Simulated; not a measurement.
# Tm2Sn2Br6, revPBE: a self-consistent calculation at fixed positions

Program: an electronic-structure code (development build), plane waves with its own PAW datasets. The cell is a known structure type with other elements put in, at an estimated volume. It was generated, and needn't be a real material.

## Input

Lengths are in Å, energies in eV and positions fractional. Keys for the starting density, mixing and convergence are left out.

```yaml
crystal:
  lattice:
    - [3.1125796, -2.22674288, -5.62940787]
    - [0.0, 3.82706708, -5.62940787]
    - [4.330904, 2.22674288, 5.62940787]
  atoms:
    - { symbol: Tm, position: [0.367, 0.367, 0.101] }
    - { symbol: Tm, position: [0.633, 0.633, 0.899] }
    - { symbol: Sn, position: [0.1553, 0.1553, 0.4659] }
    - { symbol: Sn, position: [0.8447, 0.8447, 0.5341] }
    - { symbol: Br, position: [0.553, 0.96, 0.713] }
    - { symbol: Br, position: [0.2, 0.553, 0.713] }
    - { symbol: Br, position: [0.96, 0.2, 0.713] }
    - { symbol: Br, position: [0.447, 0.04, 0.287] }
    - { symbol: Br, position: [0.8, 0.447, 0.287] }
    - { symbol: Br, position: [0.04, 0.8, 0.287] }
kpoints:
  mp_grid: { grid: [3, 3, 3], shift: [0.0, 0.0, 0.0] }
magnetization:
  spin_polarized: false
scf:
  occupations: { method: fermi_dirac }
  lower_state_search: "off"
hamiltonian:
  pseudopotentials: { kind: paw }
  xc: revpbe
basis:
  ecutwfc: 420
```

## Result

- Free energy: -54625.4095 eV per cell, -5462.5409 eV per atom (its zero depends on the PAW datasets)
- Energy extrapolated to zero smearing: -54625.0645 eV per cell
- Valence electrons: 116
- k-points at the start of the run: 6
- Spin: not polarised

Electrons near each atom are the smooth valence density's integral over a sphere (radii in Å: Tm 1.40, Sn 1.40, Br 1.40). The spheres may overlap, only waves up to 11 Å⁻¹ are summed, and the values aren't ionic charges.

| Atom | Electrons |
|---|---|
| Tm 1 | 20.95 |
| Tm 2 | 20.95 |
| Sn 3 | 12.70 |
| Sn 4 | 12.70 |
| Br 5 | 6.35 |
| Br 6 | 6.35 |
| Br 7 | 6.35 |
| Br 8 | 6.35 |
| Br 9 | 6.35 |
| Br 10 | 6.35 |

Long-wave Fourier components of the smooth valence density, as its integral over the cell times exp(-iG·r), in electrons:

| h k l | d, Å | Re | Im |
|---|---|---|---|
| 0 0 1 | 6.321 | 1.88 | 0.00 |
| 1 0 0 | 5.629 | -10.4 | 0.00 |
| 0 1 0 | 5.629 | -10.4 | 0.00 |
| 1 1 -1 | 5.629 | -10.4 | 0.00 |
| 0 1 -1 | 5.006 | -16.7 | 0.00 |
| 1 0 -1 | 5.006 | -16.7 | 0.00 |
| 1 1 0 | 5.006 | -16.7 | 0.00 |
| 0 1 1 | 3.695 | -46.0 | 0.00 |
| 1 0 1 | 3.695 | -46.0 | 0.00 |
| 1 1 -2 | 3.695 | -46.0 | 0.00 |
| 2 1 -1 | 3.404 | 42.3 | 0.00 |
| 1 2 -1 | 3.404 | 42.3 | 0.00 |
| 1 -1 0 | 3.404 | 42.3 | 0.00 |
| 1 1 1 | 3.190 | 18.8 | 0.00 |

This state isn't known to be the ground state.
